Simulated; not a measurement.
# Sn2Ca6H4, r2SCAN: a self-consistent calculation at fixed positions

Program: an electronic-structure code (development build), plane waves with its own PAW datasets. The cell is a slab in vacuum. It was generated, and needn't be a real material.

## Input

Lengths are in Å, energies in eV and positions fractional. Keys for the starting density, mixing and convergence are left out.

```yaml
crystal:
  lattice:
    - [5.329003, 0.0, 0.0]
    - [-0.065296, -7.445944, 0.0]
    - [0.0, 0.0, 22.79943628]
  atoms:
    - { symbol: Sn, position: [0.759206, 0.275895, 0.40971904] }
    - { symbol: Sn, position: [0.270316, 0.497761, 0.59038755] }
    - { symbol: Ca, position: [0.743392, 0.736049, 0.53209071] }
    - { symbol: Ca, position: [0.263544, 0.011505, 0.46256949] }
    - { symbol: Ca, position: [0.759851, 0.801292, 0.37281624] }
    - { symbol: Ca, position: [0.272625, 0.980054, 0.62718377] }
    - { symbol: Ca, position: [0.256272, 0.518494, 0.44661487] }
    - { symbol: Ca, position: [0.77637, 0.25188, 0.56088384] }
    - { symbol: H, position: [0.01387, 0.991501, 0.54465684] }
    - { symbol: H, position: [0.511984, 0.769545, 0.45201946] }
    - { symbol: H, position: [0.018614, 0.766495, 0.44979298] }
    - { symbol: H, position: [0.522743, 0.985447, 0.53960963] }
kpoints:
  mp_grid: { grid: [4, 3, 1], shift: [0.5, 0.0, 0.0] }
magnetization:
  spin_polarized: false
scf:
  occupations: { method: fermi_dirac, width: 0.0477 }
  lower_state_search: "off"
hamiltonian:
  pseudopotentials: { kind: paw }
  xc: r2scan
efield:
  axis: 3
  dipole_correction: true
basis:
  ecutwfc: 500
```

## Result

- Free energy: -23075.0667 eV per cell, -1922.9222 eV per atom (its zero depends on the PAW datasets)
- Energy extrapolated to zero smearing: -23075.0405 eV per cell
- Valence electrons: 92
- k-points at the start of the run: 6
- Spin: not polarised

Electrons near each atom are the smooth valence density's integral over a sphere (radii in Å: Sn 1.40, Ca 1.40, H 0.66). The spheres may overlap, only waves up to 11 Å⁻¹ are summed, and the values aren't ionic charges.

| Atom | Electrons |
|---|---|
| Sn 1 | 12.17 |
| Sn 2 | 12.20 |
| Ca 3 | 8.40 |
| Ca 4 | 8.40 |
| Ca 5 | 8.31 |
| Ca 6 | 8.28 |
| Ca 7 | 8.39 |
| Ca 8 | 8.35 |
| H 9 | 0.67 |
| H 10 | 0.69 |
| H 11 | 0.69 |
| H 12 | 0.67 |

Long-wave Fourier components of the smooth valence density, as its integral over the cell times exp(-iG·r), in electrons:

| h k l | d, Å | Re | Im |
|---|---|---|---|
| 0 0 1 | 22.799 | -78.7 | 0.04 |
| 0 0 2 | 11.400 | 45.6 | 0.05 |
| 0 0 3 | 7.600 | -8.75 | -0.29 |
| 0 1 0 | 7.446 | -2.42 | -1.27 |
| 0 1 1 | 7.078 | 3.53 | 0.89 |
| 0 1 -1 | 7.078 | 2.66 | 2.25 |
| 0 1 2 | 6.234 | -3.68 | 0.36 |
| 0 1 -2 | 6.234 | -4.31 | -3.67 |
| 0 0 4 | 5.700 | -17.2 | 0.64 |
| 1 0 0 | 5.329 | -1.45 | 0.06 |
| 0 1 3 | 5.319 | 0.52 | -3.93 |
| 0 1 -3 | 5.319 | 5.04 | 3.71 |
| 1 0 1 | 5.189 | 15.6 | -1.55 |
| 1 0 -1 | 5.189 | -13.2 | 1.60 |

This state isn't known to be the ground state.
